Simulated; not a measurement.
# Rh4Lu4Ge4, PBE: a self-consistent calculation at fixed positions

Program: an electronic-structure code (development build), plane waves with its own PAW datasets. The cell is a known structure type with other elements put in, at an estimated volume. It was generated, and needn't be a real material.

## Input

Lengths are in Å, energies in eV and positions fractional. Keys for the starting density, mixing and convergence are left out.

```yaml
crystal:
  lattice:
    - [6.868256, 0.0, 0.0]
    - [0.0, 4.255835, 0.0]
    - [0.0, 0.0, 7.560112]
  atoms:
    - { symbol: Rh, position: [0.165, 0.25, 0.564] }
    - { symbol: Rh, position: [0.335, 0.75, 0.064] }
    - { symbol: Rh, position: [0.665, 0.25, 0.936] }
    - { symbol: Rh, position: [0.835, 0.75, 0.436] }
    - { symbol: Lu, position: [0.506, 0.25, 0.308] }
    - { symbol: Lu, position: [0.994, 0.75, 0.808] }
    - { symbol: Lu, position: [0.006, 0.25, 0.192] }
    - { symbol: Lu, position: [0.494, 0.75, 0.692] }
    - { symbol: Ge, position: [0.789, 0.25, 0.601] }
    - { symbol: Ge, position: [0.711, 0.75, 0.101] }
    - { symbol: Ge, position: [0.289, 0.25, 0.899] }
    - { symbol: Ge, position: [0.211, 0.75, 0.399] }
kpoints:
  mp_grid: { grid: [3, 4, 3], shift: [0.0, 0.0, 0.5] }
magnetization:
  spin_polarized: false
scf:
  occupations: { method: fermi_dirac, width: 0.1488 }
  lower_state_search: "off"
hamiltonian:
  pseudopotentials: { kind: paw }
  xc: pbe
basis:
  ecutwfc: 420
```

## Result

- Free energy: -101732.7074 eV per cell, -8477.7256 eV per atom (its zero depends on the PAW datasets)
- Energy extrapolated to zero smearing: -101732.4653 eV per cell
- Valence electrons: 224
- k-points at the start of the run: 12
- Spin: not polarised

Electrons near each atom are the smooth valence density's integral over a sphere (radii in Å: Rh 1.40, Lu 1.40, Ge 1.40). The spheres may overlap, only waves up to 11 Å⁻¹ are summed, and the values aren't ionic charges.

| Atom | Electrons |
|---|---|
| Rh 1 | 16.40 |
| Rh 2 | 16.40 |
| Rh 3 | 16.40 |
| Rh 4 | 16.40 |
| Lu 5 | 22.88 |
| Lu 6 | 22.88 |
| Lu 7 | 22.88 |
| Lu 8 | 22.88 |
| Ge 9 | 13.26 |
| Ge 10 | 13.26 |
| Ge 11 | 13.26 |
| Ge 12 | 13.26 |

Long-wave Fourier components of the smooth valence density, as its integral over the cell times exp(-iG·r), in electrons:

| h k l | d, Å | Re | Im |
|---|---|---|---|
| 1 0 1 | 5.084 | -5.78 | 0.00 |
| 1 0 -1 | 5.084 | -5.78 | 0.00 |
| 0 0 2 | 3.780 | -9.68 | 0.00 |
| 0 1 1 | 3.709 | -26.3 | 0.00 |
| 0 1 -1 | 3.709 | 26.3 | 0.00 |
| 2 0 0 | 3.434 | 13.9 | 0.00 |
| 1 0 2 | 3.312 | 7.32 | 0.00 |
| 1 0 -2 | 3.312 | -7.32 | 0.00 |
| 1 1 1 | 3.263 | 3.77 | 0.00 |
| 1 1 -1 | 3.263 | 3.77 | 0.00 |
| 1 -1 1 | 3.263 | -3.77 | 0.00 |
| 1 -1 -1 | 3.263 | -3.77 | 0.00 |
| 2 0 1 | 3.127 | -0.83 | 0.00 |
| 2 0 -1 | 3.127 | 0.83 | 0.00 |

This state isn't known to be the ground state.
